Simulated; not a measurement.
# K2Sb2Nb2, PBE: a self-consistent calculation at fixed positions

Program: an electronic-structure code (development build), plane waves with its own PAW datasets. The cell is a known structure type with other elements put in, at an estimated volume. It was generated, and needn't be a real material.

## Input

Lengths are in Å, energies in eV and positions fractional. Keys for the starting density, mixing and convergence are left out.

```yaml
crystal:
  lattice:
    - [4.737055, 0.0, 0.0]
    - [0.0, 4.737055, 0.0]
    - [0.0, 0.0, 8.310568]
  atoms:
    - { symbol: K, position: [0.0, 0.5, 0.656] }
    - { symbol: K, position: [0.5, 0.0, 0.344] }
    - { symbol: Sb, position: [0.0, 0.5, 0.196] }
    - { symbol: Sb, position: [0.5, 0.0, 0.804] }
    - { symbol: Nb, position: [0.0, 0.0, 0.0] }
    - { symbol: Nb, position: [0.5, 0.5, 0.0] }
kpoints:
  mp_grid: { grid: [4, 4, 2], shift: [0.0, 0.0, 0.0] }
magnetization:
  spin_polarized: false
scf:
  occupations: { method: fermi_dirac }
  lower_state_search: "off"
hamiltonian:
  pseudopotentials: { kind: paw }
  xc: pbe
basis:
  ecutwfc: 420
```

## Result

- Free energy: -25149.4950 eV per cell, -4191.5825 eV per atom (its zero depends on the PAW datasets)
- Energy extrapolated to zero smearing: -25149.3880 eV per cell
- Valence electrons: 74
- k-points at the start of the run: 12
- Spin: not polarised

Electrons near each atom are the smooth valence density's integral over a sphere (radii in Å: K 1.40, Sb 1.40, Nb 1.40). The spheres may overlap, only waves up to 11 Å⁻¹ are summed, and the values aren't ionic charges.

| Atom | Electrons |
|---|---|
| K 1 | 7.85 |
| K 2 | 7.85 |
| Sb 3 | 13.27 |
| Sb 4 | 13.27 |
| Nb 5 | 11.14 |
| Nb 6 | 11.14 |

Long-wave Fourier components of the smooth valence density, as its integral over the cell times exp(-iG·r), in electrons:

| h k l | d, Å | Re | Im |
|---|---|---|---|
| 0 0 1 | 8.311 | 23.9 | 0.00 |
| 0 0 2 | 4.155 | -4.40 | 0.00 |
| 0 1 1 | 4.115 | 0.00 | 10.4 |
| 0 1 -1 | 4.115 | 0.00 | -10.4 |
| 1 0 1 | 4.115 | 0.00 | -10.4 |
| 1 0 -1 | 4.115 | 0.00 | 10.4 |
| 1 1 0 | 3.350 | -15.5 | 0.00 |
| 1 -1 0 | 3.350 | -15.5 | 0.00 |
| 0 1 2 | 3.124 | 0.00 | 21.1 |
| 0 1 -2 | 3.124 | 0.00 | -21.1 |
| 1 0 2 | 3.124 | 0.00 | -21.1 |
| 1 0 -2 | 3.124 | 0.00 | 21.1 |
| 1 1 1 | 3.107 | 13.8 | 0.00 |
| 1 1 -1 | 3.107 | 13.8 | 0.00 |

This state isn't known to be the ground state.
